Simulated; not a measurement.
# Co2Pd4Cr2Ca3GeO, PBE: a self-consistent calculation at fixed positions

Program: an electronic-structure code (development build), plane waves with its own PAW datasets. The cell is a stack of two films. It was generated, and needn't be a real material.

## Input

Lengths are in Å, energies in eV and positions fractional. Keys for the starting density, mixing and convergence are left out.

```yaml
crystal:
  lattice:
    - [4.258269, 0.009763, -0.015132]
    - [0.009763, 4.285645, 0.016506]
    - [-0.04352, 0.047471, 12.417981]
  atoms:
    - { symbol: Co, position: [0.774596, 0.984633, 0.188832] }
    - { symbol: Co, position: [0.771192, 0.972396, 0.40671] }
    - { symbol: Pd, position: [0.291714, 0.956421, 0.04705] }
    - { symbol: Pd, position: [0.270542, 0.985229, 0.299939] }
    - { symbol: Pd, position: [0.749756, 0.477319, 0.074053] }
    - { symbol: Pd, position: [0.774434, 0.485976, 0.283557] }
    - { symbol: Cr, position: [0.304522, 0.491205, 0.179] }
    - { symbol: Cr, position: [0.27849, 0.434906, 0.420419] }
    - { symbol: Ca, position: [0.357016, 0.064485, 0.608693] }
    - { symbol: Ca, position: [0.852591, 0.575455, 0.611388] }
    - { symbol: Ca, position: [0.873002, 0.056513, 0.854898] }
    - { symbol: Ge, position: [0.339244, 0.57219, 0.844183] }
    - { symbol: O, position: [0.854438, 0.035115, 0.609929] }
kpoints:
  mp_grid: { grid: [4, 4, 2], shift: [0.0, 0.0, 0.5] }
magnetization:
  spin_polarized: false
scf:
  occupations: { method: fermi_dirac }
  lower_state_search: "off"
hamiltonian:
  pseudopotentials: { kind: paw }
  xc: pbe
basis:
  ecutwfc: 420
```

## Result

- Free energy: -55209.2586 eV per cell, -4246.8660 eV per atom (its zero depends on the PAW datasets)
- Energy extrapolated to zero smearing: -55208.9076 eV per cell
- Valence electrons: 184
- k-points at the start of the run: 16
- Spin: not polarised

Electrons near each atom are the smooth valence density's integral over a sphere (radii in Å: Co 1.39, Pd 1.40, Cr 1.40, Ca 1.40, Ge 1.40, O 0.95). The spheres may overlap, only waves up to 11 Å⁻¹ are summed, and the values aren't ionic charges.

| Atom | Electrons |
|---|---|
| Co 1 | 16.81 |
| Co 2 | 16.48 |
| Pd 3 | 17.17 |
| Pd 4 | 17.57 |
| Pd 5 | 17.38 |
| Pd 6 | 17.64 |
| Cr 7 | 13.60 |
| Cr 8 | 13.15 |
| Ca 9 | 8.86 |
| Ca 10 | 8.93 |
| Ca 11 | 8.46 |
| Ge 12 | 12.74 |
| O 13 | 5.76 |

Long-wave Fourier components of the smooth valence density, as its integral over the cell times exp(-iG·r), in electrons:

| h k l | d, Å | Re | Im |
|---|---|---|---|
| 0 0 1 | 12.418 | 3.80 | -55.4 |
| 0 0 2 | 6.209 | -13.6 | -3.73 |
| 0 1 0 | 4.285 | 8.55 | 2.57 |
| 1 0 0 | 4.258 | -3.09 | 7.15 |
| 0 0 3 | 4.139 | 0.92 | 0.10 |
| 0 1 1 | 4.061 | -10.4 | 2.13 |
| 0 1 -1 | 4.042 | -7.28 | 9.06 |
| 1 0 -1 | 4.037 | -16.8 | -8.70 |
| 1 0 1 | 4.019 | 3.57 | -3.21 |
| 0 1 2 | 3.540 | 3.35 | -0.72 |
| 1 0 -2 | 3.523 | -13.0 | -4.26 |
| 0 1 -2 | 3.514 | 4.91 | -2.10 |
| 1 0 2 | 3.500 | 10.0 | -5.65 |
| 0 0 4 | 3.104 | -29.1 | -18.6 |

This state isn't known to be the ground state.
